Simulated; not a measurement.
# As2La2, PBE: a self-consistent calculation at fixed positions

Program: an electronic-structure code (development build), plane waves with its own PAW datasets. The cell is strained, with displaced atoms. It was generated, and needn't be a real material.

## Input

Lengths are in Å, energies in eV and positions fractional. Keys for the starting density, mixing and convergence are left out.

```yaml
crystal:
  lattice:
    - [-3.230457, 5.978708, 3.005002]
    - [3.176119, -0.007023, 2.964709]
    - [3.213498, 3.003076, -0.044403]
  atoms:
    - { symbol: As, position: [0.995006, 0.968593, 0.032365] }
    - { symbol: As, position: [0.527955, 0.486168, 0.963633] }
    - { symbol: La, position: [0.239586, 0.727447, 0.55368] }
    - { symbol: La, position: [0.754535, 0.276421, 0.512902] }
kpoints:
  mp_grid: { grid: [3, 5, 5], shift: [0.0, 0.0, 0.5] }
magnetization:
  spin_polarized: false
scf:
  occupations: { method: fermi_dirac }
  lower_state_search: "off"
hamiltonian:
  pseudopotentials: { kind: paw }
  xc: pbe
basis:
  ecutwfc: 420
```

## Result

- Free energy: -22218.2522 eV per cell, -5554.5630 eV per atom (its zero depends on the PAW datasets)
- Energy extrapolated to zero smearing: -22218.2496 eV per cell
- Valence electrons: 52
- k-points at the start of the run: 38
- Spin: not polarised

Electrons near each atom are the smooth valence density's integral over a sphere (radii in Å: As 1.40, La 1.40). The spheres may overlap, only waves up to 11 Å⁻¹ are summed, and the values aren't ionic charges.

| Atom | Electrons |
|---|---|
| As 1 | 14.25 |
| As 2 | 14.18 |
| La 3 | 8.17 |
| La 4 | 8.27 |

Long-wave Fourier components of the smooth valence density, as its integral over the cell times exp(-iG·r), in electrons:

| h k l | d, Å | Re | Im |
|---|---|---|---|
| 1 0 0 | 7.094 | 1.03 | 2.92 |
| 0 1 1 | 3.796 | 0.89 | -3.73 |
| 1 0 1 | 3.654 | 0.70 | -2.77 |
| 0 1 0 | 3.623 | -1.80 | 1.24 |
| 0 0 1 | 3.575 | 12.0 | 2.43 |
| 2 0 0 | 3.547 | 11.5 | -3.55 |
| 1 -1 0 | 3.519 | 11.7 | -5.08 |
| 1 1 1 | 3.507 | 12.3 | 3.90 |
| 1 -1 -1 | 3.208 | 28.6 | -2.54 |
| 2 0 1 | 2.998 | 27.9 | -4.01 |
| 1 1 0 | 2.996 | 27.7 | 1.45 |
| 1 0 -1 | 2.870 | -0.74 | 5.82 |
| 2 -1 0 | 2.828 | 1.29 | 2.79 |
| 2 1 1 | 2.742 | -0.81 | 1.00 |

This state isn't known to be the ground state.
